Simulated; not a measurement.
# In2Tl6Se4Hg2Sn2Br8, PBE: a self-consistent calculation at fixed positions

Program: an electronic-structure code (development build), plane waves with its own PAW datasets. The cell is a stack of two films. It was generated, and needn't be a real material.

## Input

Lengths are in Å, energies in eV and positions fractional. Keys for the starting density, mixing and convergence are left out.

```yaml
crystal:
  lattice:
    - [10.354468, -0.134539, -0.093109]
    - [-0.916985, 6.948549, -0.044259]
    - [-0.091032, -0.08116, 11.064738]
  atoms:
    - { symbol: In, position: [0.55773, 0.630207, 0.0805] }
    - { symbol: In, position: [0.79418, 0.967189, 0.218127] }
    - { symbol: Tl, position: [0.068371, 0.639758, 0.083957] }
    - { symbol: Tl, position: [0.302435, 0.957493, 0.222457] }
    - { symbol: Se, position: [0.337044, 0.448579, 0.130833] }
    - { symbol: Se, position: [0.779142, 0.554986, 0.200827] }
    - { symbol: Se, position: [0.026719, 0.151761, 0.156217] }
    - { symbol: Se, position: [0.592407, 0.030446, 0.091377] }
    - { symbol: Tl, position: [0.302314, 0.585506, 0.549829] }
    - { symbol: Tl, position: [0.80896, 0.199493, 0.873689] }
    - { symbol: Tl, position: [0.11226, 0.263092, 0.388097] }
    - { symbol: Tl, position: [0.573926, 0.931227, 0.715631] }
    - { symbol: Hg, position: [0.606229, 0.283035, 0.405888] }
    - { symbol: Hg, position: [0.066982, 0.902251, 0.705627] }
    - { symbol: Sn, position: [0.821536, 0.618597, 0.528547] }
    - { symbol: Sn, position: [0.297837, 0.229569, 0.872454] }
    - { symbol: Br, position: [0.355951, 0.104399, 0.45934] }
    - { symbol: Br, position: [0.856618, 0.745109, 0.803435] }
    - { symbol: Br, position: [0.654846, 0.726225, 0.400819] }
    - { symbol: Br, position: [0.075807, 0.311678, 0.727991] }
    - { symbol: Br, position: [0.036528, 0.761458, 0.443668] }
    - { symbol: Br, position: [0.508416, 0.398077, 0.774298] }
    - { symbol: Br, position: [0.776404, 0.157206, 0.525487] }
    - { symbol: Br, position: [0.283834, 0.830938, 0.849946] }
kpoints:
  mp_grid: { grid: [2, 3, 2], shift: [0.5, 0.0, 0.0] }
magnetization:
  spin_polarized: false
scf:
  occupations: { method: fermi_dirac, width: 0.0141 }
  lower_state_search: "off"
hamiltonian:
  pseudopotentials: { kind: paw }
  xc: pbe
basis:
  ecutwfc: 420
```

## Result

- Free energy: -163684.1825 eV per cell, -6820.1743 eV per atom (its zero depends on the PAW datasets)
- Energy extrapolated to zero smearing: -163684.1814 eV per cell
- Valence electrons: 292
- k-points at the start of the run: 6
- Spin: not polarised

Electrons near each atom are the smooth valence density's integral over a sphere (radii in Å: In 1.40, Tl 1.40, Se 1.40, Hg 1.40, Sn 1.40, Br 1.40). The spheres may overlap, only waves up to 11 Å⁻¹ are summed, and the values aren't ionic charges.

| Atom | Electrons |
|---|---|
| In 1 | 11.35 |
| In 2 | 11.38 |
| Tl 3 | 11.13 |
| Tl 4 | 11.18 |
| Se 5 | 14.91 |
| Se 6 | 14.88 |
| Se 7 | 14.91 |
| Se 8 | 14.91 |
| Tl 9 | 11.11 |
| Tl 10 | 11.11 |
| Tl 11 | 11.21 |
| Tl 12 | 11.12 |
| Hg 13 | 18.62 |
| Hg 14 | 18.62 |
| Sn 15 | 12.22 |
| Sn 16 | 12.05 |
| Br 17 | 6.08 |
| Br 18 | 6.08 |
| Br 19 | 6.19 |
| Br 20 | 6.04 |
| Br 21 | 6.12 |
| Br 22 | 6.08 |
| Br 23 | 6.15 |
| Br 24 | 6.06 |

Long-wave Fourier components of the smooth valence density, as its integral over the cell times exp(-iG·r), in electrons:

| h k l | d, Å | Re | Im |
|---|---|---|---|
| 0 0 1 | 11.062 | 4.59 | -29.8 |
| 1 0 0 | 10.246 | 1.02 | 9.40 |
| 1 0 -1 | 7.590 | -23.1 | -18.7 |
| 1 0 1 | 7.447 | 8.75 | 1.09 |
| 0 1 0 | 6.936 | 12.2 | -9.58 |
| 1 -1 0 | 6.170 | 17.6 | -9.18 |
| 0 1 -1 | 5.917 | 17.7 | -16.5 |
| 0 1 1 | 5.837 | -4.02 | 13.1 |
| 0 0 2 | 5.531 | -18.8 | -31.7 |
| 1 1 0 | 5.394 | -0.36 | 11.7 |
| 1 -1 1 | 5.393 | 9.78 | 19.8 |
| 1 -1 -1 | 5.384 | -2.64 | 30.0 |
| 2 0 0 | 5.123 | -13.1 | -19.7 |
| 1 0 -2 | 4.907 | -16.0 | 9.61 |

This state isn't known to be the ground state.
